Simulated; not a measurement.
# AgBi, a composed functional: a self-consistent calculation at fixed positions

Program: an electronic-structure code (development build), plane waves with its own PAW datasets. The cell is a known structure type with other elements put in, at an estimated volume, with no exact symmetry. It was generated, and needn't be a real material.

## Input

Lengths are in Å, energies in eV and positions fractional. Keys for the starting density, mixing and convergence are left out.

```yaml
crystal:
  lattice:
    - [-0.01387904, 3.01091075, 3.02807434]
    - [3.02019303, -0.06697618, 3.08117048]
    - [2.9774092, 3.02122306, -0.02419135]
  atoms:
    - { symbol: Ag, position: [0.941918, 0.948913, 0.03975] }
    - { symbol: Bi, position: [0.516278, 0.51408, 0.499673] }
kpoints:
  mp_grid: { grid: [5, 5, 5], shift: [0.5, 0.5, 0.0] }
magnetization:
  spin_polarized: false
scf:
  occupations: { method: fermi_dirac }
  lower_state_search: "off"
hamiltonian:
  pseudopotentials: { kind: paw }
  xc:
    exchange: { pbe: { weight: 1.0, kappa: 1.036, mu: 0.1919 } }
    correlation: pbesol
basis:
  ecutwfc: 420
```

## Result

- Free energy: -19950.5108 eV per cell, -9975.2554 eV per atom (its zero depends on the PAW datasets)
- Energy extrapolated to zero smearing: -19950.4870 eV per cell
- Valence electrons: 34
- k-points at the start of the run: 63
- Spin: not polarised

Electrons near each atom are the smooth valence density's integral over a sphere (radii in Å: Ag 1.40, Bi 1.40). The spheres may overlap, only waves up to 11 Å⁻¹ are summed, and the values aren't ionic charges.

| Atom | Electrons |
|---|---|
| Ag 1 | 18.05 |
| Bi 2 | 12.79 |

Long-wave Fourier components of the smooth valence density, as its integral over the cell times exp(-iG·r), in electrons:

| h k l | d, Å | Re | Im |
|---|---|---|---|
| 0 1 0 | 3.573 | 4.12 | 5.28 |
| 0 0 1 | 3.506 | 4.37 | -3.48 |
| 1 0 0 | 3.492 | 3.93 | 5.91 |
| 1 1 1 | 3.470 | 3.66 | 7.57 |
| 1 1 0 | 3.066 | 17.8 | 6.65 |
| 1 0 1 | 3.048 | 20.6 | 0.68 |
| 0 1 1 | 3.005 | 20.4 | 0.23 |
| 0 1 -1 | 2.189 | 13.0 | 4.62 |
| 1 -1 0 | 2.160 | 14.2 | 0.34 |
| 1 2 1 | 2.156 | 11.5 | 4.97 |
| 1 0 -1 | 2.136 | 12.3 | 4.75 |
| 2 1 1 | 2.135 | 11.0 | 5.13 |
| 1 1 2 | 2.121 | 13.7 | 0.77 |
| 1 2 0 | 1.865 | 0.37 | 7.43 |

This state isn't known to be the ground state.
